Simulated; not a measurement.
# Lu4Se8Ge2, r2SCAN: a self-consistent calculation at fixed positions

Program: an electronic-structure code (development build), plane waves with its own PAW datasets. The cell is a known structure type with other elements put in, then strained and with its atoms displaced. It was generated, and needn't be a real material.

## Input

Lengths are in Å, energies in eV and positions fractional. Keys for the starting density, mixing and convergence are left out.

```yaml
crystal:
  lattice:
    - [6.786219, 0.144385, -0.053339]
    - [0.146265, 6.880209, -0.044381]
    - [-2.606872, -0.104386, 7.899004]
  atoms:
    - { symbol: Lu, position: [0.697502, 0.222921, 0.02507] }
    - { symbol: Lu, position: [0.241503, 0.726698, 0.92148] }
    - { symbol: Lu, position: [0.779434, 0.178466, 0.583023] }
    - { symbol: Lu, position: [0.26639, 0.750286, 0.459063] }
    - { symbol: Se, position: [0.108078, 0.246216, 0.3514] }
    - { symbol: Se, position: [0.950909, 0.774384, 0.649178] }
    - { symbol: Se, position: [0.098999, 0.31873, 0.937081] }
    - { symbol: Se, position: [0.922633, 0.788111, 0.075824] }
    - { symbol: Se, position: [0.476871, 0.474441, 0.229212] }
    - { symbol: Se, position: [0.488529, 0.976398, 0.740698] }
    - { symbol: Ge, position: [0.319616, 0.264259, 0.221132] }
    - { symbol: Ge, position: [0.778538, 0.722157, 0.825883] }
    - { symbol: Se, position: [0.46938, 0.951852, 0.25185] }
    - { symbol: Se, position: [0.52289, 0.437317, 0.744302] }
kpoints:
  mp_grid: { grid: [3, 3, 3], shift: [0.5, 0.0, 0.5] }
magnetization:
  spin_polarized: false
scf:
  occupations: { method: fermi_dirac }
  lower_state_search: "off"
hamiltonian:
  pseudopotentials: { kind: paw }
  xc: r2scan
basis:
  ecutwfc: 500
```

## Result

- Free energy: -111411.2371 eV per cell, -7957.9455 eV per atom (its zero depends on the PAW datasets)
- Energy extrapolated to zero smearing: -111411.1060 eV per cell
- Valence electrons: 256
- k-points at the start of the run: 14
- Spin: not polarised

Electrons near each atom are the smooth valence density's integral over a sphere (radii in Å: Lu 1.40, Se 1.40, Ge 1.40). The spheres may overlap, only waves up to 11 Å⁻¹ are summed, and the values aren't ionic charges.

| Atom | Electrons |
|---|---|
| Lu 1 | 22.67 |
| Lu 2 | 22.83 |
| Lu 3 | 22.61 |
| Lu 4 | 22.64 |
| Se 5 | 15.32 |
| Se 6 | 15.39 |
| Se 7 | 15.11 |
| Se 8 | 15.43 |
| Se 9 | 15.89 |
| Se 10 | 15.16 |
| Ge 11 | 14.65 |
| Ge 12 | 13.67 |
| Se 13 | 15.14 |
| Se 14 | 15.13 |

Long-wave Fourier components of the smooth valence density, as its integral over the cell times exp(-iG·r), in electrons:

| h k l | d, Å | Re | Im |
|---|---|---|---|
| 0 0 1 | 7.878 | 18.9 | 10.9 |
| 0 1 0 | 6.875 | 7.50 | 1.53 |
| 1 0 0 | 6.424 | -15.0 | -10.8 |
| 1 0 -1 | 6.010 | 34.7 | -3.71 |
| 0 1 -1 | 5.212 | 11.9 | -3.31 |
| 0 1 1 | 5.149 | -41.1 | -2.05 |
| 1 1 0 | 4.782 | 33.0 | 30.5 |
| 1 1 -1 | 4.626 | -2.44 | 4.47 |
| 1 -1 0 | 4.611 | -31.8 | 1.66 |
| 1 -1 -1 | 4.431 | -1.43 | 5.40 |
| 1 0 1 | 4.344 | -32.0 | 18.0 |
| 1 0 -2 | 3.973 | -1.89 | 1.78 |
| 0 0 2 | 3.939 | -2.04 | 1.50 |
| 1 1 1 | 3.702 | -23.3 | 26.3 |

This state isn't known to be the ground state.
